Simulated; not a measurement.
# CdCe, HSE06: a self-consistent calculation at fixed positions

Program: an electronic-structure code (development build), plane waves with its own PAW datasets. The cell is a known structure type with other elements put in, at an estimated volume. It was generated, and needn't be a real material.

## Input

Lengths are in Å, energies in eV and positions fractional. Keys for the starting density, mixing and convergence are left out.

```yaml
crystal:
  lattice:
    - [3.96921, 0.0, 0.0]
    - [0.0, 3.96921, 0.0]
    - [0.0, 0.0, 3.96921]
  atoms:
    - { symbol: Cd, position: [0.0, 0.0, 0.0] }
    - { symbol: Ce, position: [0.5, 0.5, 0.5] }
kpoints:
  mp_grid: { grid: [3, 3, 3], shift: [0, 0, 0] }
magnetization:
  spin_polarized: false
scf:
  occupations: { method: fermi_dirac }
hamiltonian:
  pseudopotentials: { kind: paw }
  xc: hse06
basis:
  ecutwfc: 420
```

## Result

The hybrid ran on the mesh above. Its free energy and density were then corrected to a 5×5×5 mesh, by adding the change that a PBE run showed between the two meshes.

- Free energy: -14836.5375 eV per cell, -7418.2688 eV per atom (its zero depends on the PAW datasets)
- Valence electrons: 32
- Spin: not polarised

Electrons near each atom are the smooth valence density's integral over a sphere (radii in Å: Cd 1.40, Ce 1.40). The spheres may overlap, only waves up to 11 Å⁻¹ are summed, and the values aren't ionic charges.

| Atom | Electrons |
|---|---|
| Cd 1 | 18.75 |
| Ce 2 | 9.19 |

Long-wave Fourier components of the smooth valence density, as its integral over the cell times exp(-iG·r), in electrons:

| h k l | d, Å | Re | Im |
|---|---|---|---|
| 0 0 1 | 3.969 | 9.20 | 0.00 |
| 0 1 0 | 3.969 | 9.19 | 0.00 |
| 1 0 0 | 3.969 | 9.20 | 0.00 |
| 0 1 1 | 2.807 | 16.8 | 0.00 |
| 0 1 -1 | 2.807 | 16.8 | 0.00 |
| 1 0 1 | 2.807 | 16.8 | 0.00 |
| 1 0 -1 | 2.807 | 16.8 | 0.00 |
| 1 1 0 | 2.807 | 16.8 | 0.00 |
| 1 -1 0 | 2.807 | 16.8 | 0.00 |
| 1 1 1 | 2.292 | 8.13 | 0.00 |
| 1 1 -1 | 2.292 | 8.13 | 0.00 |
| 1 -1 1 | 2.292 | 8.13 | 0.00 |
| 1 -1 -1 | 2.292 | 8.13 | 0.00 |
| 0 0 2 | 1.985 | 10.7 | 0.00 |

A later search on this cell and these settings reached a lower state, so the state above isn't the ground state.
